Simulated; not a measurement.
# Bi2K2F12, r2SCAN: a self-consistent calculation at fixed positions

Program: an electronic-structure code (development build), plane waves with its own PAW datasets. The cell is a known structure type with other elements put in, at an estimated volume, with no exact symmetry. It was generated, and needn't be a real material.

## Input

Lengths are in Å, energies in eV and positions fractional. Keys for the starting density, mixing and convergence are left out.

```yaml
crystal:
  lattice:
    - [5.23771873, 0.09403007, -0.00471236]
    - [0.09403007, 5.34630713, 0.01783168]
    - [-0.00904132, 0.03421638, 10.21118888]
  atoms:
    - { symbol: Bi, position: [0.018085, 0.008295, 0.263505] }
    - { symbol: Bi, position: [0.989541, 0.970871, 0.756434] }
    - { symbol: K, position: [0.504752, 0.568395, 0.984968] }
    - { symbol: K, position: [0.472896, 0.503944, 0.491152] }
    - { symbol: F, position: [0.248579, 0.686566, 0.248355] }
    - { symbol: F, position: [0.731062, 0.719112, 0.763547] }
    - { symbol: F, position: [0.743344, 0.317891, 0.257532] }
    - { symbol: F, position: [0.319582, 0.269599, 0.736868] }
    - { symbol: F, position: [0.320679, 0.154346, 0.083285] }
    - { symbol: F, position: [0.123034, 0.703513, 0.91031] }
    - { symbol: F, position: [0.755879, 0.847779, 0.098116] }
    - { symbol: F, position: [0.863067, 0.266101, 0.911823] }
    - { symbol: F, position: [0.727347, 0.120368, 0.607791] }
    - { symbol: F, position: [0.900031, 0.729342, 0.362762] }
    - { symbol: F, position: [0.265642, 0.88808, 0.602447] }
    - { symbol: F, position: [0.094595, 0.307099, 0.377819] }
kpoints:
  mp_grid: { grid: [4, 4, 2], shift: [0.0, 0.0, 0.0] }
magnetization:
  spin_polarized: false
scf:
  occupations: { method: fermi_dirac }
  lower_state_search: "off"
hamiltonian:
  pseudopotentials: { kind: paw }
  xc: r2scan
basis:
  ecutwfc: 500
```

## Result

- Free energy: -37620.2467 eV per cell, -2351.2654 eV per atom (its zero depends on the PAW datasets)
- Energy extrapolated to zero smearing: -37620.2147 eV per cell
- Valence electrons: 132
- k-points at the start of the run: 20
- Spin: not polarised

Electrons near each atom are the smooth valence density's integral over a sphere (radii in Å: Bi 1.40, K 1.40, F 0.96). The spheres may overlap, only waves up to 11 Å⁻¹ are summed, and the values aren't ionic charges.

| Atom | Electrons |
|---|---|
| Bi 1 | 12.79 |
| Bi 2 | 12.60 |
| K 3 | 7.93 |
| K 4 | 7.82 |
| F 5 | 6.66 |
| F 6 | 6.72 |
| F 7 | 6.63 |
| F 8 | 6.57 |
| F 9 | 6.54 |
| F 10 | 6.64 |
| F 11 | 6.60 |
| F 12 | 6.57 |
| F 13 | 6.64 |
| F 14 | 6.75 |
| F 15 | 6.65 |
| F 16 | 6.69 |

Long-wave Fourier components of the smooth valence density, as its integral over the cell times exp(-iG·r), in electrons:

| h k l | d, Å | Re | Im |
|---|---|---|---|
| 0 0 1 | 10.211 | 2.27 | -1.37 |
| 0 1 0 | 5.344 | 13.2 | 4.31 |
| 1 0 0 | 5.235 | 20.1 | 0.18 |
| 0 0 2 | 5.106 | -20.5 | 5.44 |
| 0 1 1 | 4.748 | -2.29 | 9.55 |
| 0 1 -1 | 4.721 | -0.02 | -1.65 |
| 1 0 -1 | 4.662 | 0.46 | 9.09 |
| 1 0 1 | 4.655 | -2.71 | -3.13 |
| 1 1 0 | 3.808 | 24.1 | 5.02 |
| 0 1 2 | 3.704 | -20.4 | -20.2 |
| 0 1 -2 | 3.679 | -16.5 | 19.1 |
| 1 -1 0 | 3.675 | 23.5 | -2.12 |
| 1 0 -2 | 3.659 | -23.0 | -23.8 |
| 1 0 2 | 3.652 | -26.4 | 18.9 |

This state isn't known to be the ground state.
